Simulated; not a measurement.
# As4Ba4Li4, a composed functional: a self-consistent calculation at fixed positions

Program: an electronic-structure code (development build), plane waves with its own PAW datasets. The cell is a known structure type with other elements put in, at an estimated volume. It was generated, and needn't be a real material.

## Input

Lengths are in Å, energies in eV and positions fractional. Keys for the starting density, mixing and convergence are left out.

```yaml
crystal:
  lattice:
    - [7.85827, 0.0, 0.0]
    - [0.0, 4.64129, 0.0]
    - [0.0, 0.0, 8.263732]
  atoms:
    - { symbol: As, position: [0.27496, 0.25, 0.40622] }
    - { symbol: As, position: [0.22504, 0.75, 0.90622] }
    - { symbol: As, position: [0.77496, 0.25, 0.09378] }
    - { symbol: As, position: [0.72504, 0.75, 0.59378] }
    - { symbol: Ba, position: [0.00642, 0.25, 0.70636] }
    - { symbol: Ba, position: [0.49358, 0.75, 0.20636] }
    - { symbol: Ba, position: [0.50642, 0.25, 0.79364] }
    - { symbol: Ba, position: [0.99358, 0.75, 0.29364] }
    - { symbol: Li, position: [0.157, 0.25, 0.074] }
    - { symbol: Li, position: [0.343, 0.75, 0.574] }
    - { symbol: Li, position: [0.657, 0.25, 0.426] }
    - { symbol: Li, position: [0.843, 0.75, 0.926] }
kpoints:
  mp_grid: { grid: [3, 4, 2], shift: [0.5, 0.5, 0.5] }
magnetization:
  spin_polarized: false
scf:
  occupations: { method: fermi_dirac, width: 0.0105 }
  lower_state_search: "off"
hamiltonian:
  pseudopotentials: { kind: paw }
  xc: { exchange: { pbe: 0.48, b88: 0.52 }, correlation: pbesol }
basis:
  ecutwfc: 420
```

## Result

- Free energy: -44194.8966 eV per cell, -3682.9080 eV per atom (its zero depends on the PAW datasets)
- Energy extrapolated to zero smearing: -44194.8966 eV per cell
- Valence electrons: 112
- k-points at the start of the run: 4
- Spin: not polarised

Electrons near each atom are the smooth valence density's integral over a sphere (radii in Å: As 1.40, Ba 1.40, Li 1.40). The spheres may overlap, only waves up to 11 Å⁻¹ are summed, and the values aren't ionic charges.

| Atom | Electrons |
|---|---|
| As 1 | 14.10 |
| As 2 | 14.10 |
| As 3 | 14.10 |
| As 4 | 14.10 |
| Ba 5 | 7.42 |
| Ba 6 | 7.42 |
| Ba 7 | 7.42 |
| Ba 8 | 7.42 |
| Li 9 | 2.64 |
| Li 10 | 2.64 |
| Li 11 | 2.64 |
| Li 12 | 2.64 |

Long-wave Fourier components of the smooth valence density, as the integral over the cell of the density times exp(-iG·r), in electrons:

| h k l | d, Å | Re | Im |
|---|---|---|---|
| 1 0 1 | 5.695 | 4.25 | 0.00 |
| 1 0 -1 | 5.695 | 4.25 | 0.00 |
| 0 0 2 | 4.132 | 5.31 | 0.00 |
| 0 1 1 | 4.047 | -10.3 | 0.00 |
| 0 1 -1 | 4.047 | 10.3 | 0.00 |
| 2 0 0 | 3.929 | -28.1 | 0.00 |
| 1 0 2 | 3.657 | 36.0 | 0.00 |
| 1 0 -2 | 3.657 | -36.0 | 0.00 |
| 1 1 1 | 3.598 | 31.4 | 0.00 |
| 1 1 -1 | 3.598 | 31.4 | 0.00 |
| 1 -1 1 | 3.598 | -31.4 | 0.00 |
| 1 -1 -1 | 3.598 | -31.4 | 0.00 |
| 2 0 1 | 3.549 | 5.82 | 0.00 |
| 2 0 -1 | 3.549 | -5.82 | 0.00 |

This state isn't known to be the ground state.
